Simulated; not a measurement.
# Pd3Tl3Gd3, PBEsol: a self-consistent calculation at fixed positions

Program: an electronic-structure code (development build), plane waves with its own PAW datasets. The cell is a known structure type with other elements put in, at an estimated volume. It was generated, and needn't be a real material.

## Input

Lengths are in Å, energies in eV and positions fractional. Keys for the starting density, mixing and convergence are left out.

```yaml
crystal:
  lattice:
    - [3.87079, 6.704404, 0.0]
    - [-3.87079, 6.704404, 0.0]
    - [0.0, 0.0, 4.004195]
  atoms:
    - { symbol: Pd, position: [0.0, 0.0, 0.5] }
    - { symbol: Tl, position: [0.245, 0.755, 0.0] }
    - { symbol: Tl, position: [0.755, 0.0, 0.0] }
    - { symbol: Tl, position: [0.0, 0.245, 0.0] }
    - { symbol: Gd, position: [0.585, 0.415, 0.5] }
    - { symbol: Gd, position: [0.415, 0.0, 0.5] }
    - { symbol: Gd, position: [0.0, 0.585, 0.5] }
    - { symbol: Pd, position: [0.3333, 0.3334, 0.0] }
    - { symbol: Pd, position: [0.6667, 0.6666, 0.0] }
kpoints:
  mp_grid: { grid: [3, 3, 5], shift: [0.0, 0.0, 0.0] }
magnetization:
  spin_polarized: false
scf:
  occupations: { method: methfessel_paxton, width: 0.0126 }
  lower_state_search: "off"
hamiltonian:
  pseudopotentials: { kind: paw }
  xc: pbesol
basis:
  ecutwfc: 420
```

## Result

- Free energy: -82274.0061 eV per cell, -9141.5562 eV per atom (its zero depends on the PAW datasets)
- Energy extrapolated to zero smearing: -82274.0060 eV per cell
- Valence electrons: 147
- k-points at the start of the run: 12
- Spin: not polarised

Electrons near each atom are the smooth valence density's integral over a sphere (radii in Å: Pd 1.40, Tl 1.40, Gd 1.40). The spheres may overlap, only waves up to 11 Å⁻¹ are summed, and the values aren't ionic charges.

| Atom | Electrons |
|---|---|
| Pd 1 | 17.41 |
| Tl 2 | 11.43 |
| Tl 3 | 11.43 |
| Tl 4 | 11.43 |
| Gd 5 | 15.82 |
| Gd 6 | 15.82 |
| Gd 7 | 15.82 |
| Pd 8 | 17.27 |
| Pd 9 | 17.27 |

Long-wave Fourier components of the smooth valence density, as its integral over the cell times exp(-iG·r), in electrons:

| h k l | d, Å | Re | Im |
|---|---|---|---|
| 0 1 0 | 6.704 | 0.57 | 0.00 |
| 1 0 0 | 6.704 | 0.59 | 0.00 |
| 1 1 0 | 6.704 | 0.59 | 0.00 |
| 0 0 1 | 4.004 | 2.09 | 0.00 |
| 1 -1 0 | 3.871 | 17.5 | -7.07 |
| 1 2 0 | 3.871 | 17.5 | -7.07 |
| 2 1 0 | 3.871 | 17.5 | 7.07 |
| 0 1 1 | 3.438 | -8.95 | 0.00 |
| 0 1 -1 | 3.438 | -8.95 | 0.00 |
| 1 0 1 | 3.438 | -8.94 | 0.00 |
| 1 0 -1 | 3.438 | -8.94 | 0.00 |
| 1 1 1 | 3.438 | -8.94 | 0.00 |
| 1 1 -1 | 3.438 | -8.94 | 0.00 |
| 0 2 0 | 3.352 | 14.9 | 0.00 |

This state isn't known to be the ground state.
